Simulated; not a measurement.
# Lu2Si2O7, a composed functional: a self-consistent calculation at fixed positions

Program: an electronic-structure code (development build), plane waves with its own PAW datasets. The cell is strained, with displaced atoms. It was generated, and needn't be a real material.

## Input

Lengths are in Å, energies in eV and positions fractional. Keys for the starting density, mixing and convergence are left out.

```yaml
crystal:
  lattice:
    - [3.329304, 4.354145, -0.073702]
    - [3.365335, -4.381721, 0.032233]
    - [0.997243, 0.051267, -4.690559]
  atoms:
    - { symbol: Lu, position: [0.326055, 0.73754, 0.973654] }
    - { symbol: Lu, position: [0.692333, 0.315174, 0.982741] }
    - { symbol: Si, position: [0.231713, 0.239253, 0.600202] }
    - { symbol: Si, position: [0.766056, 0.775244, 0.409012] }
    - { symbol: O, position: [0.999605, 0.98779, 0.494708] }
    - { symbol: O, position: [0.39302, 0.382686, 0.273154] }
    - { symbol: O, position: [0.621851, 0.630636, 0.724468] }
    - { symbol: O, position: [0.411454, 0.108523, 0.76063] }
    - { symbol: O, position: [0.914802, 0.615099, 0.276715] }
    - { symbol: O, position: [0.652565, 0.909545, 0.214412] }
    - { symbol: O, position: [0.079048, 0.348936, 0.800962] }
kpoints:
  mp_grid: { grid: [4, 4, 4], shift: [0.5, 0.0, 0.0] }
magnetization:
  spin_polarized: false
scf:
  occupations: { method: gaussian, width: 0.0386 }
  lower_state_search: "off"
hamiltonian:
  pseudopotentials: { kind: paw }
  xc: { exchange: rpbe, correlation: pbe }
basis:
  ecutwfc: 420
```

## Result

- Free energy: -34765.1113 eV per cell, -3160.4647 eV per atom (its zero depends on the PAW datasets)
- Energy extrapolated to zero smearing: -34765.1113 eV per cell
- Valence electrons: 100
- k-points at the start of the run: 32
- Spin: not polarised

Electrons near each atom are the smooth valence density's integral over a sphere (radii in Å: Lu 1.40, Si 1.40, O 0.95). The spheres may overlap, only waves up to 11 Å⁻¹ are summed, and the values aren't ionic charges.

| Atom | Electrons |
|---|---|
| Lu 1 | 22.99 |
| Lu 2 | 23.13 |
| Si 3 | 7.42 |
| Si 4 | 9.14 |
| O 5 | 5.91 |
| O 6 | 5.85 |
| O 7 | 5.95 |
| O 8 | 5.97 |
| O 9 | 5.96 |
| O 10 | 6.02 |
| O 11 | 6.01 |

Long-wave Fourier components of the smooth valence density, as the integral over the cell of the density times exp(-iG·r), in electrons:

| h k l | d, Å | Re | Im |
|---|---|---|---|
| 0 1 0 | 5.268 | -10.5 | 1.07 |
| 1 0 0 | 5.202 | -17.8 | 3.33 |
| 0 0 1 | 4.683 | 32.8 | 5.34 |
| 1 -1 0 | 4.367 | -16.0 | -3.19 |
| 1 0 1 | 3.852 | -12.5 | -3.25 |
| 0 1 1 | 3.812 | -5.84 | -0.97 |
| 1 1 0 | 3.270 | 19.4 | -6.19 |
| 0 1 -1 | 3.254 | -17.5 | -0.40 |
| 1 -1 1 | 3.233 | -36.5 | -4.27 |
| 1 0 -1 | 3.199 | -25.3 | 3.70 |
| 1 -1 -1 | 3.156 | -34.6 | 4.64 |
| 1 1 1 | 2.999 | 42.1 | -4.48 |
| 1 -2 0 | 2.673 | 21.8 | 6.65 |
| 2 -1 0 | 2.647 | 24.1 | 2.85 |

This state isn't known to be the ground state.
